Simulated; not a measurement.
# Co2As2, r2SCAN: a self-consistent calculation at fixed positions

Program: an electronic-structure code (development build), plane waves with its own PAW datasets. The cell is a known structure type with other elements put in, at an estimated volume. It was generated, and needn't be a real material.

## Input

Lengths are in Å, energies in eV and positions fractional. Keys for the starting density, mixing and convergence are left out.

```yaml
crystal:
  lattice:
    - [5.15967744, 2.57983872, 2.57983872]
    - [2.57983872, 5.15967744, 2.57983872]
    - [2.57983872, 2.57983872, 5.15967744]
  atoms:
    - { symbol: Co, position: [0.0, 0.0, 0.0], spin: 4.0 }
    - { symbol: Co, position: [0.5, 0.5, 0.5], spin: 4.0 }
    - { symbol: As, position: [0.25, 0.25, 0.25] }
    - { symbol: As, position: [0.75, 0.75, 0.75] }
kpoints:
  mp_grid: { grid: [6, 6, 6], shift: [0.0, 0.0, 0.0] }
magnetization:
  spin_polarized: true
scf:
  occupations: { method: fermi_dirac }
hamiltonian:
  pseudopotentials: { kind: paw }
  xc: r2scan
basis:
  ecutwfc: 500
```

## Result

- Free energy: -19990.9549 eV per cell, -4997.7387 eV per atom (its zero depends on the PAW datasets)
- Energy extrapolated to zero smearing: -19990.9214 eV per cell
- Valence electrons: 64
- k-points at the start of the run: 32
- Spin: collinear
- Total spin moment of the cell: about 3.8 μB

Electrons near each atom are the smooth valence density's integral over a sphere (radii in Å: Co 1.39, As 1.40). The spheres may overlap, only waves up to 11 Å⁻¹ are summed, and the values aren't ionic charges. The spin moments are the program's own, from other spheres that don't overlap.

| Atom | Electrons | Spin moment, μB |
|---|---|---|
| Co 1 | 16.30 | 1.98 |
| Co 2 | 16.30 | 1.98 |
| As 3 | 14.15 | -0.07 |
| As 4 | 14.15 | -0.07 |

Long-wave Fourier components of the smooth valence density, as the integral over the cell of the density times exp(-iG·r), in electrons:

| h k l | d, Å | Re | Im |
|---|---|---|---|
| 0 1 1 | 2.979 | 4.94 | 0.00 |
| 1 0 1 | 2.979 | 4.94 | 0.00 |
| 1 1 0 | 2.979 | 4.94 | 0.00 |
| 2 2 2 | 2.979 | 5.00 | 0.00 |
| 1 2 1 | 2.580 | 40.9 | 0.00 |
| 2 1 1 | 2.580 | 40.9 | 0.00 |
| 1 1 2 | 2.580 | 40.9 | 0.00 |
| 0 1 -1 | 1.824 | 30.5 | 0.00 |
| 1 0 -1 | 1.824 | 30.5 | 0.00 |
| 1 -1 0 | 1.824 | 30.5 | 0.00 |
| 2 3 3 | 1.824 | 30.7 | 0.00 |
| 3 2 3 | 1.824 | 30.7 | 0.00 |
| 3 3 2 | 1.824 | 30.7 | 0.00 |
| 2 3 1 | 1.556 | 4.31 | 0.00 |

This state isn't known to be the ground state.
